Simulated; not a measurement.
# Mo4S6, r2SCAN: a self-consistent calculation at fixed positions

Program: an electronic-structure code (development build), plane waves with its own PAW datasets. The cell matches entry 1527605 of the Crystallography Open Database, at 1.019 times its volume per atom.

## Input

Lengths are in Å, energies in eV and positions fractional. Keys for the starting density, mixing and convergence are left out.

```yaml
crystal:
  lattice:
    - [6.13011629, 0.0, 0.0]
    - [0.0, 3.22807174, 0.0]
    - [-1.86995716, 0.0, 8.48388171]
  atoms:
    - { symbol: Mo, position: [0.31, 0.25, 0.009] }
    - { symbol: Mo, position: [0.69, 0.75, 0.991] }
    - { symbol: S, position: [0.505, 0.25, 0.803] }
    - { symbol: S, position: [0.495, 0.75, 0.197] }
    - { symbol: S, position: [0.963, 0.25, 0.161] }
    - { symbol: S, position: [0.037, 0.75, 0.839] }
    - { symbol: S, position: [0.729, 0.25, 0.516] }
    - { symbol: S, position: [0.271, 0.75, 0.484] }
    - { symbol: Mo, position: [0.108, 0.25, 0.632] }
    - { symbol: Mo, position: [0.892, 0.75, 0.368] }
kpoints:
  mp_grid: { grid: [3, 6, 2], shift: [0.0, 0.5, 0.5] }
magnetization:
  spin_polarized: false
scf:
  occupations: { method: gaussian, width: 0.0237 }
  lower_state_search: "off"
hamiltonian:
  pseudopotentials: { kind: paw }
  xc: r2scan
basis:
  ecutwfc: 500
```

## Result

- Free energy: -25313.2993 eV per cell, -2531.3299 eV per atom (its zero depends on the PAW datasets)
- Energy extrapolated to zero smearing: -25313.2978 eV per cell
- Valence electrons: 92
- k-points at the start of the run: 9
- Spin: not polarised

Electrons near each atom are the smooth valence density's integral over a sphere (radii in Å: Mo 1.40, S 1.32). The spheres may overlap, only waves up to 11 Å⁻¹ are summed, and the values aren't ionic charges.

| Atom | Electrons |
|---|---|
| Mo 1 | 12.80 |
| Mo 2 | 12.80 |
| S 3 | 5.63 |
| S 4 | 5.63 |
| S 5 | 5.54 |
| S 6 | 5.54 |
| S 7 | 5.55 |
| S 8 | 5.55 |
| Mo 9 | 12.87 |
| Mo 10 | 12.87 |

Long-wave Fourier components of the smooth valence density, as its integral over the cell times exp(-iG·r), in electrons:

| h k l | d, Å | Re | Im |
|---|---|---|---|
| 0 0 1 | 8.484 | 6.72 | 0.00 |
| 1 0 0 | 5.986 | 8.09 | 0.00 |
| 1 0 -1 | 5.478 | -27.5 | 0.00 |
| 1 0 1 | 4.460 | -7.08 | 0.00 |
| 0 0 2 | 4.242 | 16.6 | 0.00 |
| 1 0 -2 | 3.877 | 4.45 | 0.00 |
| 1 0 2 | 3.155 | -15.3 | 0.00 |
| 2 0 -1 | 3.035 | -18.2 | 0.00 |
| 0 1 1 | 3.017 | 11.5 | 0.00 |
| 0 1 -1 | 3.017 | -11.5 | 0.00 |
| 2 0 0 | 2.993 | -2.91 | 0.00 |
| 1 1 0 | 2.841 | -16.6 | 0.00 |
| 1 -1 0 | 2.841 | 16.6 | 0.00 |
| 0 0 3 | 2.828 | 12.4 | 0.00 |

This state isn't known to be the ground state.
